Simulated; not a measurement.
# S2PtRb2, a composed functional: a self-consistent calculation at fixed positions

Program: an electronic-structure code (development build), plane waves with its own PAW datasets. The cell is strained, with displaced atoms. It was generated, and needn't be a real material.

## Input

Lengths are in Å, energies in eV and positions fractional. Keys for the starting density, mixing and convergence are left out.

```yaml
crystal:
  lattice:
    - [-0.091434, 0.1628, 3.670239]
    - [5.012294, -3.74261, 1.547238]
    - [5.154013, 3.810319, -1.795165]
  atoms:
    - { symbol: S, position: [0.653576, 0.809308, 0.166943] }
    - { symbol: S, position: [0.311765, 0.206746, 0.826321] }
    - { symbol: Pt, position: [0.997423, 0.034652, 0.980828] }
    - { symbol: Rb, position: [0.508766, 0.672546, 0.711409] }
    - { symbol: Rb, position: [0.509399, 0.331349, 0.300107] }
kpoints:
  mp_grid: { grid: [4, 2, 2], shift: [0, 0, 0] }
magnetization:
  spin_polarized: false
scf:
  occupations: { method: fermi_dirac }
hamiltonian:
  pseudopotentials: { kind: paw }
  xc: { exchange: pbe, correlation: pbe, exx: { coeff: 0.396 } }
basis:
  ecutwfc: 420
```

## Result

The hybrid ran on the mesh above. Its free energy and density were then corrected to a 5×3×3 mesh, by adding the change that a PBE run showed between the two meshes.

- Free energy: -20874.9318 eV per cell, -4174.9864 eV per atom (its zero depends on the PAW datasets)
- Valence electrons: 48
- k-points at the start of the run: 12
- Spin: not polarised

Electrons near each atom are the smooth valence density's integral over a sphere (radii in Å: S 1.32, Pt 1.40, Rb 1.40). The spheres may overlap, only waves up to 11 Å⁻¹ are summed, and the values aren't ionic charges.

| Atom | Electrons |
|---|---|
| S 1 | 5.40 |
| S 2 | 5.80 |
| Pt 3 | 17.38 |
| Rb 4 | 7.47 |
| Rb 5 | 7.46 |

Long-wave Fourier components of the smooth valence density, as the integral over the cell of the density times exp(-iG·r), in electrons:

| h k l | d, Å | Re | Im |
|---|---|---|---|
| 0 0 1 | 6.181 | 16.7 | 2.15 |
| 0 1 0 | 6.084 | 11.8 | -3.47 |
| 0 1 1 | 5.078 | 14.7 | -1.28 |
| 0 1 -1 | 3.846 | 17.6 | -3.68 |
| 1 0 -1 | 3.497 | 8.20 | -1.95 |
| 1 0 0 | 3.420 | -0.59 | 0.42 |
| 1 1 0 | 3.387 | 10.0 | -3.14 |
| 1 1 -1 | 3.196 | 0.41 | -3.41 |
| 0 1 2 | 3.118 | 22.0 | -0.39 |
| 0 0 2 | 3.091 | 0.41 | 3.05 |
| 0 2 1 | 3.080 | 19.3 | -3.97 |
| 0 2 0 | 3.042 | 0.96 | -4.06 |
| 1 -1 -1 | 2.890 | 14.7 | 0.94 |
| 1 1 1 | 2.786 | 12.6 | -1.66 |

This state isn't known to be the ground state.
